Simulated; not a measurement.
# Er3GdCl, r2SCAN: a self-consistent calculation at fixed positions

Program: an electronic-structure code (development build), plane waves with its own PAW datasets. The cell is a crystal's, with a point defect. It was generated, and needn't be a real material.

## Input

Lengths are in Å, energies in eV and positions fractional. Keys for the starting density, mixing and convergence are left out.

```yaml
crystal:
  lattice:
    - [0.083333, -0.150999, 4.783971]
    - [3.778306, -3.896997, 2.580941]
    - [3.799123, 4.001147, -2.446548]
  atoms:
    - { symbol: Er, position: [0.39218, 0.819474, 0.542881] }
    - { symbol: Er, position: [0.21633, 0.366468, 0.759065] }
    - { symbol: Gd, position: [0.639532, 0.121572, 0.377134] }
    - { symbol: Er, position: [0.875325, 0.587683, 0.235984] }
    - { symbol: Cl, position: [0.990969, 0.910121, 0.029622] }
kpoints:
  mp_grid: { grid: [5, 4, 4], shift: [0.5, 0.0, 0.0] }
magnetization:
  spin_polarized: false
scf:
  occupations: { method: fermi_dirac }
  lower_state_search: standard
hamiltonian:
  pseudopotentials: { kind: paw }
  xc: r2scan
basis:
  ecutwfc: 500
```

## Result

- Free energy: -46712.2080 eV per cell, -9342.4416 eV per atom (its zero depends on the PAW datasets)
- Energy extrapolated to zero smearing: -46711.6414 eV per cell
- Valence electrons: 91
- k-points at the start of the run: 42
- Spin: not polarised

Electrons near each atom are the smooth valence density's integral over a sphere (radii in Å: Er 1.40, Gd 1.40, Cl 1.28). The spheres may overlap, only waves up to 11 Å⁻¹ are summed, and the values aren't ionic charges.

| Atom | Electrons |
|---|---|
| Er 1 | 20.16 |
| Er 2 | 20.03 |
| Gd 3 | 16.04 |
| Er 4 | 20.13 |
| Cl 5 | 6.23 |

Long-wave Fourier components of the smooth valence density, as its integral over the cell times exp(-iG·r), in electrons:

| h k l | d, Å | Re | Im |
|---|---|---|---|
| 0 0 1 | 5.490 | -20.9 | -6.41 |
| 0 1 0 | 5.334 | -5.37 | 5.67 |
| 1 1 -1 | 4.183 | -4.72 | 8.08 |
| 1 1 0 | 4.107 | -22.6 | 3.77 |
| 1 0 -1 | 3.974 | -13.7 | 10.5 |
| 1 0 0 | 3.952 | -1.00 | -5.08 |
| 0 1 -1 | 3.867 | -22.8 | -3.71 |
| 0 1 1 | 3.786 | 0.03 | -8.01 |
| 1 2 -1 | 2.872 | -12.6 | 2.43 |
| 1 1 -2 | 2.871 | 48.8 | -12.6 |
| 1 2 0 | 2.830 | 48.7 | 6.97 |
| 1 1 1 | 2.797 | -2.08 | 9.26 |
| 1 0 -2 | 2.784 | -10.1 | -0.01 |
| 1 0 1 | 2.762 | 49.6 | -2.65 |

This state isn't known to be the ground state.
